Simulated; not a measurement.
# C4O3H8, a composed functional: a self-consistent calculation at fixed positions

Program: an electronic-structure code (development build), plane waves with its own PAW datasets. The system is an isolated atom, molecule or cluster in a periodic box.

## Input

Lengths are in Å, energies in eV and positions fractional. Keys for the starting density, mixing and convergence are left out.

```yaml
crystal:
  lattice:
    - [12.955338, 0.0, 0.0]
    - [0.0, 11.825196, 0.0]
    - [0.0, 0.0, 11.11306]
  atoms:
    - { symbol: C, position: [0.374297895, 0.404332111, 0.547074786] }
    - { symbol: O, position: [0.406889473, 0.470917501, 0.64855209] }
    - { symbol: O, position: [0.451522439, 0.330283045, 0.503944392] }
    - { symbol: C, position: [0.525765487, 0.392156393, 0.446759215] }
    - { symbol: C, position: [0.604628816, 0.441139324, 0.505936264] }
    - { symbol: O, position: [0.684104099, 0.501977891, 0.445416496] }
    - { symbol: C, position: [0.643571672, 0.617324283, 0.451344612] }
    - { symbol: H, position: [0.346754994, 0.461498388, 0.468980239] }
    - { symbol: H, position: [0.301471228, 0.361783894, 0.579208351] }
    - { symbol: H, position: [0.366665712, 0.543382587, 0.641535891] }
    - { symbol: H, position: [0.515236508, 0.405736192, 0.35144791] }
    - { symbol: H, position: [0.613292509, 0.428996791, 0.602193632] }
    - { symbol: H, position: [0.698528772, 0.669716955, 0.405214598] }
    - { symbol: H, position: [0.646515819, 0.646213995, 0.544640774] }
    - { symbol: H, position: [0.571478208, 0.632737911, 0.410941488] }
kpoints:
  mp_grid: { grid: [1, 1, 1], shift: [0.0, 0.0, 0.0] }
magnetization:
  spin_polarized: true
scf:
  occupations: { method: fermi_dirac }
hamiltonian:
  pseudopotentials: { kind: paw }
  xc: { exchange: r2scan, correlation: pbe }
total_charge: 1
basis:
  ecutwfc: 500
```

## Result

- Free energy: -2830.4697 eV per cell, -188.6980 eV per atom (its zero depends on the PAW datasets)
- Energy extrapolated to zero smearing: -2830.4268 eV per cell
- Valence electrons: 41
- k-points at the start of the run: 1
- Spin: collinear
- Total spin moment of the cell: about 1.0 μB

Electrons near each atom are the smooth valence density's integral over a sphere (radii in Å: C 1.06, O 0.95, H 0.66). The spheres may overlap, only waves up to 11 Å⁻¹ are summed, and the values aren't ionic charges. The spin moments are the program's own, from other spheres that don't overlap.

| Atom | Electrons | Spin moment, μB |
|---|---|---|
| C 1 | 4.78 | 0.01 |
| O 2 | 5.91 | 0.05 |
| O 3 | 6.02 | 0.05 |
| C 4 | 4.81 | 0.07 |
| C 5 | 4.64 | 0.06 |
| O 6 | 5.89 | 0.04 |
| C 7 | 4.73 | 0.01 |
| H 8 | 0.82 | 0.01 |
| H 9 | 0.84 | 0.01 |
| H 10 | 0.95 | 0.00 |
| H 11 | 0.88 | -0.01 |
| H 12 | 0.87 | 0.00 |
| H 13 | 0.90 | 0.00 |
| H 14 | 0.88 | 0.00 |
| H 15 | 0.93 | 0.00 |

Long-wave Fourier components of the smooth valence density, as its integral over the cell times exp(-iG·r), in electrons:

| h k l | d, Å | Re | Im |
|---|---|---|---|
| 1 0 0 | 12.955 | -29.3 | 4.08 |
| 0 1 0 | 11.825 | -32.3 | -8.82 |
| 0 0 1 | 11.113 | -35.1 | 1.78 |
| 1 1 0 | 8.734 | 16.1 | 4.79 |
| 1 -1 0 | 8.734 | 29.0 | -12.3 |
| 1 0 1 | 8.435 | 32.0 | -6.87 |
| 1 0 -1 | 8.435 | 17.9 | -2.78 |
| 0 1 1 | 8.098 | 29.4 | 5.81 |
| 0 1 -1 | 8.098 | 25.0 | 10.1 |
| 1 1 1 | 6.867 | -20.3 | -0.90 |
| 1 1 -1 | 6.867 | -5.81 | -5.41 |
| 1 -1 1 | 6.867 | -29.5 | 14.8 |
| 1 -1 -1 | 6.867 | -19.5 | 9.93 |
| 2 0 0 | 6.478 | 5.90 | -0.97 |

This state isn't known to be the ground state.
